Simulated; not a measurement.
# EuB2Al2, PBE: a self-consistent calculation at fixed positions

Program: an electronic-structure code (development build), plane waves with its own PAW datasets. The cell is a known structure type with other elements put in, then strained and with its atoms displaced. It was generated, and needn't be a real material.

## Input

Lengths are in Å, energies in eV and positions fractional. Keys for the starting density, mixing and convergence are left out.

```yaml
crystal:
  lattice:
    - [1.902033, 3.405788, 0.006639]
    - [-1.896311, 3.402484, -0.002948]
    - [0.016645, 0.0037, 6.807538]
  atoms:
    - { symbol: Eu, position: [0.003464, 0.0139, 0.986589] }
    - { symbol: B, position: [0.34381, 0.355116, 0.272785] }
    - { symbol: B, position: [0.648147, 0.713302, 0.727009] }
    - { symbol: Al, position: [0.32484, 0.362226, 0.632794] }
    - { symbol: Al, position: [0.654256, 0.705845, 0.361579] }
kpoints:
  mp_grid: { grid: [5, 5, 3], shift: [0.0, 0.5, 0.0] }
magnetization:
  spin_polarized: false
scf:
  occupations: { method: fermi_dirac }
  lower_state_search: "off"
hamiltonian:
  pseudopotentials: { kind: paw }
  xc: pbe
basis:
  ecutwfc: 420
```

## Result

- Free energy: -10147.0735 eV per cell, -2029.4147 eV per atom (its zero depends on the PAW datasets)
- Energy extrapolated to zero smearing: -10146.6711 eV per cell
- Valence electrons: 29
- k-points at the start of the run: 38
- Spin: not polarised

Electrons near each atom are the smooth valence density's integral over a sphere (radii in Å: Eu 1.40, B 1.15, Al 1.40). The spheres may overlap, only waves up to 11 Å⁻¹ are summed, and the values aren't ionic charges.

| Atom | Electrons |
|---|---|
| Eu 1 | 14.69 |
| B 2 | 2.58 |
| B 3 | 2.61 |
| Al 4 | 2.16 |
| Al 5 | 2.13 |

Long-wave Fourier components of the smooth valence density, as its integral over the cell times exp(-iG·r), in electrons:

| h k l | d, Å | Re | Im |
|---|---|---|---|
| 0 0 1 | 6.808 | 11.1 | 1.20 |
| 1 1 0 | 3.404 | 8.13 | -0.72 |
| 0 0 2 | 3.404 | 6.94 | 1.79 |
| 1 0 0 | 3.319 | 7.78 | -0.33 |
| 0 1 0 | 3.315 | 8.37 | -0.46 |
| 1 1 1 | 3.046 | 12.1 | -0.73 |
| 1 1 -1 | 3.043 | 8.25 | -1.59 |
| 1 0 1 | 2.989 | 8.42 | 0.63 |
| 0 1 -1 | 2.985 | 11.7 | -2.11 |
| 1 0 -1 | 2.978 | 11.6 | -0.95 |
| 0 1 1 | 2.976 | 8.11 | 0.30 |
| 1 1 2 | 2.408 | 8.18 | 0.37 |
| 1 1 -2 | 2.406 | 8.40 | -2.29 |
| 1 0 2 | 2.382 | 8.65 | 1.12 |

This state isn't known to be the ground state.
